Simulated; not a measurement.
# Cu2Rb4, a composed functional: a self-consistent calculation at fixed positions

Program: an electronic-structure code (development build), plane waves with its own PAW datasets. The cell is a known structure type with other elements put in, at an estimated volume. It was generated, and needn't be a real material.

## Input

Lengths are in Å, energies in eV and positions fractional. Keys for the starting density, mixing and convergence are left out.

```yaml
crystal:
  lattice:
    - [4.165107, 0.0, 0.0]
    - [0.0, 4.165107, 0.0]
    - [0.0, 0.0, 11.771039]
  atoms:
    - { symbol: Cu, position: [0.25, 0.75, 0.25] }
    - { symbol: Cu, position: [0.75, 0.25, 0.75] }
    - { symbol: Rb, position: [0.25, 0.25, 0.3912] }
    - { symbol: Rb, position: [0.25, 0.25, 0.8912] }
    - { symbol: Rb, position: [0.75, 0.75, 0.6088] }
    - { symbol: Rb, position: [0.75, 0.75, 0.1088] }
kpoints:
  mp_grid: { grid: [3, 3, 1], shift: [0, 0, 0] }
magnetization:
  spin_polarized: false
scf:
  occupations: { method: fermi_dirac, width: 0.0789 }
hamiltonian:
  pseudopotentials: { kind: paw }
  xc: { preset: r2scan0, exx: 0.357 }
basis:
  ecutwfc: 500
```

## Result

The hybrid ran on the mesh above. Its free energy and density were then corrected to a 4×4×2 mesh, by adding the change that an r2SCAN run showed between the two meshes.

- Free energy: -26359.5823 eV per cell, -4393.2637 eV per atom (its zero depends on the PAW datasets)
- Valence electrons: 74
- k-points at the start of the run: 3
- Spin: not polarised

Electrons near each atom are the smooth valence density's integral over a sphere (radii in Å: Cu 1.40, Rb 1.40). The spheres may overlap, only waves up to 11 Å⁻¹ are summed, and the values aren't ionic charges.

| Atom | Electrons |
|---|---|
| Cu 1 | 18.51 |
| Cu 2 | 18.51 |
| Rb 3 | 7.58 |
| Rb 4 | 7.58 |
| Rb 5 | 7.58 |
| Rb 6 | 7.58 |

Long-wave Fourier components of the smooth valence density, as its integral over the cell times exp(-iG·r), in electrons:

| h k l | d, Å | Re | Im |
|---|---|---|---|
| 0 0 2 | 5.886 | -29.9 | 0.00 |
| 0 1 1 | 3.926 | 32.6 | 0.00 |
| 0 1 -1 | 3.926 | -32.6 | 0.00 |
| 1 0 1 | 3.926 | -32.6 | 0.00 |
| 1 0 -1 | 3.926 | 32.6 | 0.00 |
| 0 1 2 | 3.400 | 18.5 | 0.00 |
| 0 1 -2 | 3.400 | -18.5 | 0.00 |
| 1 0 2 | 3.400 | 18.5 | 0.00 |
| 1 0 -2 | 3.400 | -18.5 | 0.00 |
| 1 1 0 | 2.945 | 12.8 | 0.00 |
| 1 -1 0 | 2.945 | -12.8 | 0.00 |
| 0 0 4 | 2.943 | 14.2 | 0.00 |
| 0 1 3 | 2.856 | -28.6 | 0.00 |
| 0 1 -3 | 2.856 | 28.6 | 0.00 |

This state isn't known to be the ground state.
